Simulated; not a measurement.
# LuV, PBE with spin-orbit coupling: a self-consistent calculation at fixed positions

Program: an electronic-structure code (development build), plane waves with its own PAW datasets. The cell is a known structure type with other elements put in, at an estimated volume. It was generated, and needn't be a real material.

## Input

Lengths are in Å, energies in eV and positions fractional. Keys for the starting density, mixing and convergence are left out.

```yaml
crystal:
  lattice:
    - [3.619841, 0.0, 0.0]
    - [0.0, 3.619841, 0.0]
    - [0.0, 0.0, 3.619841]
  atoms:
    - { symbol: Lu, position: [0.0, 0.0, 0.0] }
    - { symbol: V, position: [0.5, 0.5, 0.5], spin: 2, spin_axis: [1.0, 0.0, 0.0] }
kpoints:
  mp_grid: { grid: [5, 5, 5], shift: [0.0, 0.0, 0.0] }
magnetization:
  noncollinear: true
  spin_orbit: true
scf:
  occupations: { method: fermi_dirac }
hamiltonian:
  pseudopotentials: { kind: paw_fr }
  xc: pbe
basis:
  ecutwfc: 420
```

## Result

- Free energy: -17661.2775 eV per cell, -8830.6387 eV per atom (its zero depends on the PAW datasets)
- Energy extrapolated to zero smearing: -17661.2449 eV per cell
- Valence electrons: 38
- k-points at the start of the run: 18
- Spin: spinor wavefunctions
- Total spin moment of the cell: about (3.6, 0.0, 0.0) μB

Electrons near each atom are the smooth valence density's integral over a sphere (radii in Å: Lu 1.40, V 1.40). The spheres may overlap, only waves up to 11 Å⁻¹ are summed, and the values aren't ionic charges. The spin moments are the program's own, under a smooth weight round each atom that overlaps its neighbours', so an atom can show some of a neighbour's spin and they needn't add up to the total.

| Atom | Electrons | Spin moment (x, y, z), μB |
|---|---|---|
| Lu 1 | 22.86 | 0.20, 0.00, 0.00 |
| V 2 | 11.87 | 2.27, 0.00, 0.00 |

Long-wave Fourier components of the smooth valence density, as its integral over the cell times exp(-iG·r), in electrons:

| h k l | d, Å | Re | Im |
|---|---|---|---|
| 0 0 1 | 3.620 | 9.52 | 0.00 |
| 0 1 0 | 3.620 | 9.52 | 0.00 |
| 1 0 0 | 3.620 | 9.52 | 0.00 |
| 0 1 1 | 2.560 | 22.8 | 0.00 |
| 0 1 -1 | 2.560 | 22.8 | 0.00 |
| 1 0 1 | 2.560 | 22.8 | 0.00 |
| 1 0 -1 | 2.560 | 22.8 | 0.00 |
| 1 1 0 | 2.560 | 22.8 | 0.00 |
| 1 -1 0 | 2.560 | 22.8 | 0.00 |
| 1 1 1 | 2.090 | 7.12 | 0.00 |
| 1 1 -1 | 2.090 | 7.12 | 0.00 |
| 1 -1 1 | 2.090 | 7.12 | 0.00 |
| 1 -1 -1 | 2.090 | 7.12 | 0.00 |
| 0 0 2 | 1.810 | 16.4 | 0.00 |

This state isn't known to be the ground state.
